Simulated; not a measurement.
# Sr2Mg2, a composed functional: a self-consistent calculation at fixed positions

Program: an electronic-structure code (development build), plane waves with its own PAW datasets. The cell is strained, with displaced atoms. It was generated, and needn't be a real material.

## Input

Lengths are in Å, energies in eV and positions fractional. Keys for the starting density, mixing and convergence are left out.

```yaml
crystal:
  lattice:
    - [7.590601, 0.033431, 0.070089]
    - [0.016716, 3.751058, 0.0003]
    - [0.035045, 0.0003, 3.768133]
  atoms:
    - { symbol: Sr, position: [0.23724, 0.517239, 0.635103] }
    - { symbol: Sr, position: [0.736627, 0.46881, 0.464276] }
    - { symbol: Mg, position: [0.010085, 0.915722, 0.993948] }
    - { symbol: Mg, position: [0.55073, 0.017295, 0.026134] }
kpoints:
  mp_grid: { grid: [2, 3, 3], shift: [0, 0, 0] }
magnetization:
  spin_polarized: false
scf:
  occupations: { method: fermi_dirac }
hamiltonian:
  pseudopotentials: { kind: paw }
  xc:
    exchange: pbe
    correlation: pbe
    exx: [{ coeff: 0.168, omega: 1.194 }, { coeff: 0.094 }]
basis:
  ecutwfc: 420
```

## Result

The hybrid ran on the mesh above. Its free energy and density were then corrected to a 3×5×5 mesh, by adding the change that a PBE run showed between the two meshes.

- Free energy: -10936.9268 eV per cell, -2734.2317 eV per atom (its zero depends on the PAW datasets)
- Valence electrons: 40
- k-points at the start of the run: 10
- Spin: not polarised

Electrons near each atom are the smooth valence density's integral over a sphere (radii in Å: Sr 1.40, Mg 1.40). The spheres may overlap, only waves up to 11 Å⁻¹ are summed, and the values aren't ionic charges.

| Atom | Electrons |
|---|---|
| Sr 1 | 8.15 |
| Sr 2 | 8.21 |
| Mg 3 | 9.05 |
| Mg 4 | 9.05 |

Long-wave Fourier components of the smooth valence density, as its integral over the cell times exp(-iG·r), in electrons:

| h k l | d, Å | Re | Im |
|---|---|---|---|
| 1 0 0 | 7.589 | 0.42 | 2.34 |
| 2 0 0 | 3.795 | 2.58 | -7.55 |
| 0 0 1 | 3.768 | 6.03 | 2.06 |
| 0 1 0 | 3.751 | 3.05 | 2.58 |
| 1 0 1 | 3.400 | 6.03 | 2.07 |
| 1 1 0 | 3.375 | 1.44 | 6.62 |
| 1 -1 0 | 3.351 | -2.63 | -2.68 |
| 1 0 -1 | 3.350 | -4.74 | -1.59 |
| 2 0 1 | 2.699 | 18.2 | -6.47 |
| 2 1 0 | 2.679 | 18.8 | -0.32 |
| 0 1 1 | 2.658 | 17.9 | 0.17 |
| 0 1 -1 | 2.658 | 19.4 | 6.07 |
| 2 -1 0 | 2.656 | 18.7 | -6.52 |
| 2 0 -1 | 2.649 | 18.5 | -1.05 |

This state isn't known to be the ground state.
